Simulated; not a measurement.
# NGeCa3, r2SCAN: a self-consistent calculation at fixed positions

Program: an electronic-structure code (development build), plane waves with its own PAW datasets. The cell matches entry 1527231 of the Crystallography Open Database, at 0.996 times its volume per atom.

## Input

Lengths are in Å, energies in eV and positions fractional. Keys for the starting density, mixing and convergence are left out.

```yaml
crystal:
  lattice:
    - [4.750799, 0.0, 0.0]
    - [0.0, 4.750799, 0.0]
    - [0.0, 0.0, 4.750799]
  atoms:
    - { symbol: "N", position: [0.5, 0.5, 0.5] }
    - { symbol: Ge, position: [0.0, 0.0, 0.0] }
    - { symbol: Ca, position: [0.0, 0.5, 0.5] }
    - { symbol: Ca, position: [0.5, 0.0, 0.5] }
    - { symbol: Ca, position: [0.5, 0.5, 0.0] }
kpoints:
  mp_grid: { grid: [4, 4, 4], shift: [0.0, 0.0, 0.0] }
magnetization:
  spin_polarized: false
scf:
  occupations: { method: fermi_dirac }
  lower_state_search: "off"
hamiltonian:
  pseudopotentials: { kind: paw }
  xc: r2scan
basis:
  ecutwfc: 500
```

## Result

- Free energy: -10157.1503 eV per cell, -2031.4301 eV per atom (its zero depends on the PAW datasets)
- Energy extrapolated to zero smearing: -10157.1092 eV per cell
- Valence electrons: 49
- k-points at the start of the run: 10
- Spin: not polarised

Electrons near each atom are the smooth valence density's integral over a sphere (radii in Å: N 1.02, Ge 1.40, Ca 1.40). The spheres may overlap, only waves up to 11 Å⁻¹ are summed, and the values aren't ionic charges.

| Atom | Electrons |
|---|---|
| N 1 | 4.86 |
| Ge 2 | 12.86 |
| Ca 3 | 8.56 |
| Ca 4 | 8.56 |
| Ca 5 | 8.56 |

Long-wave Fourier components of the smooth valence density, as its integral over the cell times exp(-iG·r), in electrons:

| h k l | d, Å | Re | Im |
|---|---|---|---|
| 0 0 1 | 4.751 | -0.20 | 0.00 |
| 0 1 0 | 4.751 | -0.20 | 0.00 |
| 1 0 0 | 4.751 | -0.20 | 0.00 |
| 0 1 1 | 3.359 | 8.17 | 0.00 |
| 0 1 -1 | 3.359 | 8.17 | 0.00 |
| 1 0 1 | 3.359 | 8.17 | 0.00 |
| 1 0 -1 | 3.359 | 8.17 | 0.00 |
| 1 1 0 | 3.359 | 8.17 | 0.00 |
| 1 -1 0 | 3.359 | 8.17 | 0.00 |
| 1 1 1 | 2.743 | 21.4 | 0.00 |
| 1 1 -1 | 2.743 | 21.4 | 0.00 |
| 1 -1 1 | 2.743 | 21.4 | 0.00 |
| 1 -1 -1 | 2.743 | 21.4 | 0.00 |
| 0 0 2 | 2.375 | 24.5 | 0.00 |

This state isn't known to be the ground state.
